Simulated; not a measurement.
# GdAg2In, r2SCAN: a self-consistent calculation at fixed positions

Program: an electronic-structure code (development build), plane waves with its own PAW datasets. The cell is a crystal's, with a point defect. It was generated, and needn't be a real material.

## Input

Lengths are in Å, energies in eV and positions fractional. Keys for the starting density, mixing and convergence are left out.

```yaml
crystal:
  lattice:
    - [-0.166311, 3.708675, 3.418211]
    - [3.436691, -0.102806, 3.354706]
    - [3.347855, 3.556335, -0.013971]
  atoms:
    - { symbol: Gd, position: [0.24283, 0.258651, 0.263678] }
    - { symbol: Ag, position: [0.742134, 0.736084, 0.783551] }
    - { symbol: Ag, position: [0.014118, 0.981053, 0.992937] }
    - { symbol: In, position: [0.49493, 0.50103, 0.493495] }
kpoints:
  mp_grid: { grid: [4, 5, 5], shift: [0.0, 0.0, 0.5] }
magnetization:
  spin_polarized: false
scf:
  occupations: { method: fermi_dirac }
  lower_state_search: standard
hamiltonian:
  pseudopotentials: { kind: paw }
  xc: r2scan
basis:
  ecutwfc: 500
```

## Result

- Free energy: -30158.8600 eV per cell, -7539.7150 eV per atom (its zero depends on the PAW datasets)
- Energy extrapolated to zero smearing: -30158.7750 eV per cell
- Valence electrons: 69
- k-points at the start of the run: 51
- Spin: not polarised

Electrons near each atom are the smooth valence density's integral over a sphere (radii in Å: Gd 1.40, Ag 1.40, In 1.40). The spheres may overlap, only waves up to 11 Å⁻¹ are summed, and the values aren't ionic charges.

| Atom | Electrons |
|---|---|
| Gd 1 | 15.91 |
| Ag 2 | 18.05 |
| Ag 3 | 18.10 |
| In 4 | 11.57 |

Long-wave Fourier components of the smooth valence density, as its integral over the cell times exp(-iG·r), in electrons:

| h k l | d, Å | Re | Im |
|---|---|---|---|
| 1 0 0 | 4.197 | 5.44 | 0.39 |
| 0 1 0 | 4.094 | 3.49 | 3.89 |
| 0 0 1 | 3.973 | 7.62 | 2.11 |
| 1 1 1 | 3.947 | 5.70 | -1.65 |
| 1 0 1 | 3.676 | -3.21 | 2.82 |
| 0 1 1 | 3.468 | -3.21 | 5.93 |
| 1 1 0 | 3.393 | -3.07 | -1.12 |
| 1 -1 0 | 2.617 | 38.2 | -1.59 |
| 2 1 1 | 2.509 | 36.8 | -0.23 |
| 0 1 -1 | 2.478 | 35.9 | 3.94 |
| 1 0 -1 | 2.452 | 35.5 | 2.41 |
| 1 1 2 | 2.438 | 35.1 | -2.60 |
| 1 2 1 | 2.399 | 34.9 | 1.25 |
| 2 0 1 | 2.247 | 2.99 | -3.59 |

This state isn't known to be the ground state.
